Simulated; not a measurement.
# CdHgO2, r2SCAN: a self-consistent calculation at fixed positions

Program: an electronic-structure code (development build), plane waves with its own PAW datasets. The cell matches entry 2002689 of the Crystallography Open Database, at 1.040 times its volume per atom.

## Input

Lengths are in Å, energies in eV and positions fractional. Keys for the starting density, mixing and convergence are left out.

```yaml
crystal:
  lattice:
    - [3.005321, 1.748587, 0.0]
    - [3.005321, -1.748587, 0.0]
    - [0.130901, 0.0, -5.951458]
  atoms:
    - { symbol: Cd, position: [0.0, 0.0, 0.0] }
    - { symbol: Hg, position: [0.5, 0.5, 0.5] }
    - { symbol: O, position: [0.3343, 0.3343, 0.2067] }
    - { symbol: O, position: [0.6657, 0.6657, 0.7933] }
kpoints:
  mp_grid: { grid: [6, 6, 3], shift: [0.5, 0.5, 0.5] }
magnetization:
  spin_polarized: false
scf:
  occupations: { method: gaussian, width: 0.0376 }
  lower_state_search: "off"
hamiltonian:
  pseudopotentials: { kind: paw }
  xc: r2scan
basis:
  ecutwfc: 500
```

## Result

- Free energy: -23231.3298 eV per cell, -5807.8325 eV per atom (its zero depends on the PAW datasets)
- Energy extrapolated to zero smearing: -23231.3298 eV per cell
- Valence electrons: 52
- k-points at the start of the run: 33
- Spin: not polarised

Electrons near each atom are the smooth valence density's integral over a sphere (radii in Å: Cd 1.40, Hg 1.40, O 0.95). The spheres may overlap, only waves up to 11 Å⁻¹ are summed, and the values aren't ionic charges.

| Atom | Electrons |
|---|---|
| Cd 1 | 18.60 |
| Hg 2 | 18.70 |
| O 3 | 5.61 |
| O 4 | 5.61 |

Long-wave Fourier components of the smooth valence density, as its integral over the cell times exp(-iG·r), in electrons:

| h k l | d, Å | Re | Im |
|---|---|---|---|
| 0 0 1 | 5.952 | 3.37 | 0.00 |
| 0 1 0 | 3.023 | -3.56 | 0.00 |
| 1 0 0 | 3.023 | -3.56 | 0.00 |
| 1 1 0 | 3.005 | 21.5 | 0.00 |
| 0 0 2 | 2.976 | 18.1 | 0.00 |
| 0 1 1 | 2.707 | 15.9 | 0.00 |
| 1 0 1 | 2.707 | 15.9 | 0.00 |
| 1 1 1 | 2.706 | 7.05 | 0.00 |
| 0 1 -1 | 2.683 | 29.4 | 0.00 |
| 1 0 -1 | 2.683 | 29.4 | 0.00 |
| 1 1 -1 | 2.659 | -6.69 | 0.00 |
| 1 1 2 | 2.138 | 24.7 | 0.00 |
| 0 1 2 | 2.132 | 1.27 | 0.00 |
| 1 0 2 | 2.132 | 1.27 | 0.00 |

This state isn't known to be the ground state.
